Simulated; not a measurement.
# Ce3Au3In3, a composed functional: a self-consistent calculation at fixed positions

Program: an electronic-structure code (development build), plane waves with its own PAW datasets. The cell is strained, with displaced atoms. It was generated, and needn't be a real material.

## Input

Lengths are in Å, energies in eV and positions fractional. Keys for the starting density, mixing and convergence are left out.

```yaml
crystal:
  lattice:
    - [3.800422, 6.531549, -0.029491]
    - [-3.774912, 6.516821, -0.026107]
    - [-0.001871, -0.017747, 4.213658]
  atoms:
    - { symbol: Ce, position: [0.59828, 0.397552, 0.499862] }
    - { symbol: Ce, position: [0.422127, 0.98664, 0.50994] }
    - { symbol: Ce, position: [0.005774, 0.587154, 0.525349] }
    - { symbol: Au, position: [0.004122, 0.984108, 0.489924] }
    - { symbol: Au, position: [0.332507, 0.340219, 0.96413] }
    - { symbol: Au, position: [0.668264, 0.660417, 0.985657] }
    - { symbol: In, position: [0.253377, 0.763547, 0.005372] }
    - { symbol: In, position: [0.750517, 0.990991, 0.989781] }
    - { symbol: In, position: [0.998677, 0.241681, 0.993896] }
kpoints:
  mp_grid: { grid: [3, 3, 4], shift: [0.5, 0.0, 0.0] }
magnetization:
  spin_polarized: false
scf:
  occupations: { method: fermi_dirac, width: 0.0336 }
  lower_state_search: "off"
hamiltonian:
  pseudopotentials: { kind: paw }
  xc:
    exchange: { pbe: { weight: 1.0, kappa: 1.067, mu: 0.2685 } }
    correlation: lda
basis:
  ecutwfc: 420
```

## Result

- Free energy: -77181.2466 eV per cell, -8575.6941 eV per atom (its zero depends on the PAW datasets)
- Energy extrapolated to zero smearing: -77181.1964 eV per cell
- Valence electrons: 132
- k-points at the start of the run: 19
- Spin: not polarised

Electrons near each atom are the smooth valence density's integral over a sphere (radii in Å: Ce 1.40, Au 1.40, In 1.40). The spheres may overlap, only waves up to 11 Å⁻¹ are summed, and the values aren't ionic charges.

| Atom | Electrons |
|---|---|
| Ce 1 | 9.41 |
| Ce 2 | 9.42 |
| Ce 3 | 9.42 |
| Au 4 | 18.10 |
| Au 5 | 18.04 |
| Au 6 | 18.07 |
| In 7 | 11.68 |
| In 8 | 11.67 |
| In 9 | 11.63 |

Long-wave Fourier components of the smooth valence density, as its integral over the cell times exp(-iG·r), in electrons:

| h k l | d, Å | Re | Im |
|---|---|---|---|
| 1 0 0 | 6.562 | 4.70 | 0.39 |
| 0 1 0 | 6.540 | 5.34 | 2.39 |
| 1 1 0 | 6.524 | 5.89 | 0.46 |
| 0 0 1 | 4.213 | 22.0 | 6.00 |
| 1 -1 0 | 3.788 | 24.1 | 4.06 |
| 2 1 0 | 3.778 | 24.8 | -5.17 |
| 1 2 0 | 3.765 | 25.9 | 5.49 |
| 1 0 -1 | 3.554 | -14.6 | 2.21 |
| 1 1 -1 | 3.553 | -11.1 | 1.97 |
| 0 1 -1 | 3.548 | -15.5 | 2.40 |
| 1 0 1 | 3.538 | -12.8 | -1.74 |
| 0 1 1 | 3.537 | -12.1 | -3.58 |
| 1 1 1 | 3.526 | -15.3 | -6.51 |
| 2 0 0 | 3.281 | 1.34 | -1.06 |

This state isn't known to be the ground state.
